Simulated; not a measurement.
# Mg4Zn8, r2SCAN: a self-consistent calculation at fixed positions

Program: an electronic-structure code (development build), plane waves with its own PAW datasets. The cell is a slab in vacuum. It was generated, and needn't be a real material.

## Input

Lengths are in Å, energies in eV and positions fractional. Keys for the starting density, mixing and convergence are left out.

```yaml
crystal:
  lattice:
    - [5.153425, 0.0, 0.0]
    - [0.024862, -8.515268, 0.0]
    - [0.0, 0.0, 21.23534044]
  atoms:
    - { symbol: Mg, position: [0.365173, 0.076507, 0.41869184] }
    - { symbol: Mg, position: [0.853014, 0.545699, 0.48570185] }
    - { symbol: Mg, position: [0.366569, 0.443414, 0.40027614] }
    - { symbol: Mg, position: [0.836913, 0.948046, 0.48624073] }
    - { symbol: Zn, position: [0.386145, 0.963043, 0.56918138] }
    - { symbol: Zn, position: [0.39428, 0.495395, 0.55623637] }
    - { symbol: Zn, position: [0.578705, 0.253526, 0.52331317] }
    - { symbol: Zn, position: [0.604934, 0.71982, 0.58685282] }
    - { symbol: Zn, position: [0.888281, 0.238524, 0.42246928] }
    - { symbol: Zn, position: [0.102286, 0.74226, 0.59972387] }
    - { symbol: Zn, position: [0.118083, 0.290701, 0.53036484] }
    - { symbol: Zn, position: [0.371357, 0.751182, 0.47675485] }
kpoints:
  mp_grid: { grid: [4, 2, 1], shift: [0.0, 0.0, 0.0] }
magnetization:
  spin_polarized: false
scf:
  occupations: { method: cold, width: 0.0386 }
  lower_state_search: "off"
hamiltonian:
  pseudopotentials: { kind: paw }
  xc: r2scan
efield:
  axis: 3
  dipole_correction: true
  amplitude: 0.155
basis:
  ecutwfc: 500
```

## Result

- Free energy: -34306.0919 eV per cell, -2858.8410 eV per atom (its zero depends on the PAW datasets)
- Energy extrapolated to zero smearing: -34306.0898 eV per cell
- Valence electrons: 136
- k-points at the start of the run: 6
- Spin: not polarised

Electrons near each atom are the smooth valence density's integral over a sphere (radii in Å: Mg 1.40, Zn 1.40). The spheres may overlap, only waves up to 11 Å⁻¹ are summed, and the values aren't ionic charges.

| Atom | Electrons |
|---|---|
| Mg 1 | 8.79 |
| Mg 2 | 8.83 |
| Mg 3 | 8.70 |
| Mg 4 | 8.77 |
| Zn 5 | 11.16 |
| Zn 6 | 11.43 |
| Zn 7 | 11.29 |
| Zn 8 | 11.39 |
| Zn 9 | 11.15 |
| Zn 10 | 11.14 |
| Zn 11 | 11.29 |
| Zn 12 | 11.13 |

Long-wave Fourier components of the smooth valence density, as its integral over the cell times exp(-iG·r), in electrons:

| h k l | d, Å | Re | Im |
|---|---|---|---|
| 0 0 1 | 21.235 | -124 | 6.56 |
| 0 0 2 | 10.618 | 91.6 | -11.7 |
| 0 1 0 | 8.515 | -5.81 | 0.50 |
| 0 1 1 | 7.904 | -11.6 | 0.21 |
| 0 1 -1 | 7.904 | 21.9 | 1.39 |
| 0 0 3 | 7.078 | -50.2 | 14.4 |
| 0 1 2 | 6.643 | 22.7 | -2.15 |
| 0 1 -2 | 6.643 | -29.6 | -5.83 |
| 0 1 3 | 5.443 | -22.2 | 3.33 |
| 0 1 -3 | 5.443 | 25.9 | 11.3 |
| 0 0 4 | 5.309 | 12.1 | -14.2 |
| 1 0 0 | 5.153 | -18.3 | -14.4 |
| 1 0 1 | 5.008 | 19.1 | 8.91 |
| 1 0 -1 | 5.008 | 14.1 | 14.7 |

This state isn't known to be the ground state.
